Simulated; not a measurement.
# B2Rh2Ba, a composed functional: a self-consistent calculation at fixed positions

Program: an electronic-structure code (development build), plane waves with its own PAW datasets. The cell is a crystal's, with a point defect. It was generated, and needn't be a real material.

## Input

Lengths are in Å, energies in eV and positions fractional. Keys for the starting density, mixing and convergence are left out.

```yaml
crystal:
  lattice:
    - [-0.009673, 3.932671, -0.038875]
    - [3.998457, -0.009673, -0.00779]
    - [2.005585, 2.017353, -5.852238]
  atoms:
    - { symbol: B, position: [0.763021, 0.25157, 0.486244] }
    - { symbol: Rh, position: [0.242121, 0.763421, 0.494308] }
    - { symbol: Ba, position: [0.998682, 0.994679, 0.001195] }
    - { symbol: Rh, position: [0.326928, 0.334762, 0.355975] }
    - { symbol: B, position: [0.693894, 0.690286, 0.630425] }
kpoints:
  mp_grid: { grid: [4, 3, 2], shift: [0, 0, 0] }
magnetization:
  spin_polarized: false
scf:
  occupations: { method: fermi_dirac }
hamiltonian:
  pseudopotentials: { kind: paw }
  xc:
    exchange: pbe
    correlation: pbe
    exx: { coeff: 0.261, omega: 0.329 }
basis:
  ecutwfc: 420
```

## Result

The hybrid ran on the mesh above. Its free energy and density were then corrected to a 5×5×3 mesh, by adding the change that a PBE run showed between the two meshes.

- Free energy: -19073.4594 eV per cell, -3814.6919 eV per atom (its zero depends on the PAW datasets)
- Valence electrons: 50
- k-points at the start of the run: 14
- Spin: not polarised

Electrons near each atom are the smooth valence density's integral over a sphere (radii in Å: B 1.15, Rh 1.40, Ba 1.40). The spheres may overlap, only waves up to 11 Å⁻¹ are summed, and the values aren't ionic charges.

| Atom | Electrons |
|---|---|
| B 1 | 2.64 |
| Rh 2 | 17.11 |
| Ba 3 | 7.36 |
| Rh 4 | 17.16 |
| B 5 | 2.65 |

Long-wave Fourier components of the smooth valence density, as its integral over the cell times exp(-iG·r), in electrons:

| h k l | d, Å | Re | Im |
|---|---|---|---|
| 0 0 1 | 5.828 | -21.0 | -10.8 |
| 0 1 1 | 3.787 | -1.31 | -0.54 |
| 0 1 0 | 3.777 | -1.23 | 1.72 |
| 1 0 1 | 3.748 | -2.22 | 20.5 |
| 1 0 0 | 3.704 | -0.91 | -20.0 |
| 0 0 2 | 2.914 | 12.1 | 9.79 |
| 1 -1 0 | 2.811 | 3.16 | -0.89 |
| 1 1 1 | 2.797 | 2.98 | -1.15 |
| 0 1 2 | 2.792 | 14.0 | 6.39 |
| 1 0 2 | 2.791 | 14.9 | -10.9 |
| 0 1 -1 | 2.781 | 12.8 | -7.75 |
| 1 0 -1 | 2.737 | 13.1 | 10.2 |
| 1 -1 1 | 2.543 | 6.43 | -5.24 |
| 1 1 2 | 2.538 | 5.46 | -5.25 |

This state isn't known to be the ground state.
